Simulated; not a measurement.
# CrF6, PBE: a self-consistent calculation at fixed positions

Program: an electronic-structure code (development build), plane waves with its own PAW datasets. The cell is a crystal's, with a point defect. It was generated, and needn't be a real material.

## Input

Lengths are in Å, energies in eV and positions fractional. Keys for the starting density, mixing and convergence are left out.

```yaml
crystal:
  lattice:
    - [2.524027, 4.419964, 0.013252]
    - [-2.573856, 4.448733, 0.040685]
    - [-0.00843, -2.927808, 4.623078]
  atoms:
    - { symbol: Cr, position: [0.989185, 0.990713, 0.969983] }
    - { symbol: F, position: [0.214519, 0.632609, 0.769744] }
    - { symbol: F, position: [0.923684, 0.222762, 0.793438] }
    - { symbol: F, position: [0.618246, 0.914861, 0.762583] }
    - { symbol: F, position: [0.794374, 0.369654, 0.228505] }
    - { symbol: F, position: [0.081031, 0.765246, 0.213991] }
    - { symbol: F, position: [0.357911, 0.092355, 0.22384] }
kpoints:
  mp_grid: { grid: [4, 4, 4], shift: [0.0, 0.0, 0.0] }
magnetization:
  spin_polarized: true
scf:
  occupations: { method: fermi_dirac, width: 0.1457 }
hamiltonian:
  pseudopotentials: { kind: paw }
  xc: pbe
basis:
  ecutwfc: 420
```

## Result

- Free energy: -8224.6510 eV per cell, -1174.9501 eV per atom (its zero depends on the PAW datasets)
- Energy extrapolated to zero smearing: -8224.6114 eV per cell
- Valence electrons: 56
- k-points at the start of the run: 36
- Spin: collinear, with every site's spin moment under 0.01 μB

Electrons near each atom are the smooth valence density's integral over a sphere (radii in Å: Cr 1.40, F 0.96). The spheres may overlap, only waves up to 11 Å⁻¹ are summed, and the values aren't ionic charges.

| Atom | Electrons |
|---|---|
| Cr 1 | 15.31 |
| F 2 | 6.59 |
| F 3 | 6.64 |
| F 4 | 6.57 |
| F 5 | 6.55 |
| F 6 | 6.55 |
| F 7 | 6.55 |

Long-wave Fourier components of the smooth valence density, as its integral over the cell times exp(-iG·r), in electrons:

| h k l | d, Å | Re | Im |
|---|---|---|---|
| 0 0 1 | 4.641 | 17.1 | 1.91 |
| 0 1 0 | 4.250 | 14.4 | 0.53 |
| 1 1 -1 | 4.210 | 15.6 | -1.41 |
| 1 0 0 | 4.190 | 16.1 | -0.16 |
| 1 1 0 | 3.760 | 12.0 | 0.62 |
| 1 0 -1 | 3.724 | 14.7 | -0.51 |
| 0 1 -1 | 3.718 | 14.1 | -2.56 |
| 0 1 1 | 2.760 | 5.72 | 2.18 |
| 1 0 1 | 2.725 | 7.64 | 1.04 |
| 1 1 -2 | 2.722 | 6.04 | -2.96 |
| 1 2 -1 | 2.570 | -6.99 | -0.60 |
| 1 -1 0 | 2.549 | -5.79 | 0.22 |
| 2 1 -1 | 2.545 | -3.65 | -0.53 |
| 1 1 1 | 2.371 | 5.29 | 2.24 |

This state isn't known to be the ground state.
